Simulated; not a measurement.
# Mo, PBE: a self-consistent calculation at fixed positions

Program: an electronic-structure code (development build), plane waves with its own PAW datasets. The system is an isolated atom, molecule or cluster in a periodic box.

## Input

Lengths are in Å, energies in eV and positions fractional. Keys for the starting density, mixing and convergence are left out.

```yaml
crystal:
  lattice:
    - [11.479039, 0.0, 0.0]
    - [0.0, 11.435584, 0.0]
    - [0.0, 0.0, 11.431759]
  atoms:
    - { symbol: Mo, position: [0.5, 0.5, 0.5], spin: 6.0 }
kpoints:
  mp_grid: { grid: [1, 1, 1], shift: [0.0, 0.0, 0.0] }
magnetization:
  spin_polarized: true
scf:
  occupations: { method: fermi_dirac }
hamiltonian:
  pseudopotentials: { kind: paw }
  xc: pbe
basis:
  ecutwfc: 420
```

## Result

- Free energy: -4949.7128 eV per cell, -4949.7128 eV per atom (its zero depends on the PAW datasets)
- Energy extrapolated to zero smearing: -4949.7128 eV per cell
- Valence electrons: 14
- k-points at the start of the run: 1
- Spin: collinear
- Total spin moment of the cell: about 6.0 μB

Electrons near each atom are the smooth valence density's integral over a sphere (radii in Å: Mo 1.40). The spheres may overlap, only waves up to 11 Å⁻¹ are summed, and the values aren't ionic charges. The spin moments are the program's own, from other spheres that don't overlap.

| Atom | Electrons | Spin moment, μB |
|---|---|---|
| Mo 1 | 12.23 | 6.00 |

Long-wave Fourier components of the smooth valence density, as its integral over the cell times exp(-iG·r), in electrons:

| h k l | d, Å | Re | Im |
|---|---|---|---|
| 1 0 0 | 11.479 | -13.3 | 0.00 |
| 0 1 0 | 11.436 | -13.3 | 0.00 |
| 0 0 1 | 11.432 | -13.3 | 0.00 |
| 1 1 0 | 8.101 | 12.7 | 0.00 |
| 1 -1 0 | 8.101 | 12.7 | 0.00 |
| 1 0 1 | 8.100 | 12.7 | 0.00 |
| 1 0 -1 | 8.100 | 12.7 | 0.00 |
| 0 1 1 | 8.085 | 12.7 | 0.00 |
| 0 1 -1 | 8.085 | 12.7 | 0.00 |
| 1 1 1 | 6.610 | -12.1 | 0.00 |
| 1 1 -1 | 6.610 | -12.1 | 0.00 |
| 1 -1 1 | 6.610 | -12.1 | 0.00 |
| 1 -1 -1 | 6.610 | -12.1 | 0.00 |
| 2 0 0 | 5.739 | 11.6 | 0.00 |

This state isn't known to be the ground state.
